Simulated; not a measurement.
# RhHo, PBE0: a self-consistent calculation at fixed positions

Program: an electronic-structure code (development build), plane waves with its own PAW datasets. The cell is a known structure type with other elements put in, then strained and with its atoms displaced. It was generated, and needn't be a real material.

## Input

Lengths are in Å, energies in eV and positions fractional. Keys for the starting density, mixing and convergence are left out.

```yaml
crystal:
  lattice:
    - [3.553262, -0.034688, 0.005336]
    - [-0.034688, 3.532648, 0.114717]
    - [0.005336, 0.114717, 3.532096]
  atoms:
    - { symbol: Rh, position: [0.032752, 0.009181, 0.965042], spin: 1.0 }
    - { symbol: Ho, position: [0.461539, 0.55113, 0.410302], spin: -4.0 }
kpoints:
  mp_grid: { grid: [5, 5, 5], shift: [0, 0, 0] }
magnetization:
  spin_polarized: true
scf:
  occupations: { method: fermi_dirac }
hamiltonian:
  pseudopotentials: { kind: paw }
  xc: pbe0
basis:
  ecutwfc: 420
```

## Result

- Free energy: -17723.9684 eV per cell, -8861.9842 eV per atom (its zero depends on the PAW datasets)
- Energy extrapolated to zero smearing: -17723.9683 eV per cell
- Valence electrons: 38
- k-points at the start of the run: 63
- Spin: collinear
- Total spin moment of the cell: about -4.0 μB

Electrons near each atom are the smooth valence density's integral over a sphere (radii in Å: Rh 1.40, Ho 1.40). The spheres may overlap, only waves up to 11 Å⁻¹ are summed, and the values aren't ionic charges. The spin moments are the program's own, from other spheres that don't overlap.

| Atom | Electrons | Spin moment, μB |
|---|---|---|
| Rh 1 | 16.20 | 0.14 |
| Ho 2 | 18.74 | -4.03 |

Long-wave Fourier components of the smooth valence density, as its integral over the cell times exp(-iG·r), in electrons:

| h k l | d, Å | Re | Im |
|---|---|---|---|
| 1 0 0 | 3.553 | -2.45 | -6.09 |
| 0 1 0 | 3.526 | -1.87 | 3.99 |
| 0 0 1 | 3.526 | -0.61 | -5.28 |
| 0 1 1 | 2.579 | 20.7 | 4.35 |
| 1 -1 0 | 2.528 | 18.9 | 4.88 |
| 1 0 1 | 2.508 | 17.0 | 8.47 |
| 1 0 -1 | 2.498 | 19.2 | -7.36 |
| 1 1 0 | 2.478 | 20.0 | -3.23 |
| 0 1 -1 | 2.416 | 15.4 | -11.0 |
| 1 -1 -1 | 2.099 | -3.19 | -2.55 |
| 1 1 1 | 2.076 | -1.61 | -4.82 |
| 1 -1 1 | 2.013 | 2.58 | -7.97 |
| 1 1 -1 | 1.983 | -1.59 | 2.49 |
| 2 0 0 | 1.776 | 12.0 | 1.47 |

This state isn't known to be the ground state. A hybrid can settle in a wrong state on a partly filled d or f shell, so these values are doubtful.
